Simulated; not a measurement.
# F6YBr, PBE: a self-consistent calculation at fixed positions

Program: an electronic-structure code (development build), plane waves with its own PAW datasets. The cell is a known structure type with other elements put in, at an estimated volume. It was generated, and needn't be a real material.

## Input

Lengths are in Å, energies in eV and positions fractional. Keys for the starting density, mixing and convergence are left out.

```yaml
crystal:
  lattice:
    - [5.014808, 0.0, 0.0]
    - [-0.567776, 4.982562, 0.0]
    - [-0.567776, -0.636152, 4.941787]
  atoms:
    - { symbol: F, position: [0.0778, 0.8089, 0.7042] }
    - { symbol: F, position: [0.7042, 0.0778, 0.8089] }
    - { symbol: F, position: [0.8089, 0.7042, 0.0778] }
    - { symbol: F, position: [0.9222, 0.1911, 0.2958] }
    - { symbol: F, position: [0.2958, 0.9222, 0.1911] }
    - { symbol: F, position: [0.1911, 0.2958, 0.9222] }
    - { symbol: "Y", position: [0.5, 0.5, 0.5] }
    - { symbol: Br, position: [0.0, 0.0, 0.0] }
kpoints:
  mp_grid: { grid: [4, 4, 4], shift: [0.5, 0.5, 0.5] }
magnetization:
  spin_polarized: false
scf:
  occupations: { method: fermi_dirac }
  lower_state_search: "off"
hamiltonian:
  pseudopotentials: { kind: paw }
  xc: pbe
basis:
  ecutwfc: 420
```

## Result

- Free energy: -11472.0248 eV per cell, -1434.0031 eV per atom (its zero depends on the PAW datasets)
- Energy extrapolated to zero smearing: -11471.9192 eV per cell
- Valence electrons: 60
- k-points at the start of the run: 12
- Spin: not polarised

Electrons near each atom are the smooth valence density's integral over a sphere (radii in Å: F 0.96, Y 1.40, Br 1.40). The spheres may overlap, only waves up to 11 Å⁻¹ are summed, and the values aren't ionic charges.

| Atom | Electrons |
|---|---|
| F 1 | 6.76 |
| F 2 | 6.76 |
| F 3 | 6.76 |
| F 4 | 6.76 |
| F 5 | 6.76 |
| F 6 | 6.76 |
| Y 7 | 8.65 |
| Br 8 | 8.75 |

Long-wave Fourier components of the smooth valence density, as its integral over the cell times exp(-iG·r), in electrons:

| h k l | d, Å | Re | Im |
|---|---|---|---|
| 0 1 0 | 4.942 | 9.11 | 0.00 |
| 1 0 0 | 4.942 | 9.11 | 0.00 |
| 0 0 1 | 4.942 | 9.11 | 0.00 |
| 0 1 -1 | 3.741 | 9.39 | 0.00 |
| 1 0 -1 | 3.741 | 9.39 | 0.00 |
| 1 -1 0 | 3.741 | 9.39 | 0.00 |
| 1 0 1 | 3.291 | 8.17 | 0.00 |
| 1 1 0 | 3.291 | 8.17 | 0.00 |
| 0 1 1 | 3.291 | 8.17 | 0.00 |
| 1 1 -1 | 2.983 | 2.44 | 0.00 |
| 1 -1 1 | 2.983 | 2.44 | 0.00 |
| 1 -1 -1 | 2.983 | 2.44 | 0.00 |
| 1 1 1 | 2.546 | -27.6 | 0.00 |
| 0 2 0 | 2.471 | -3.94 | 0.00 |

This state isn't known to be the ground state.
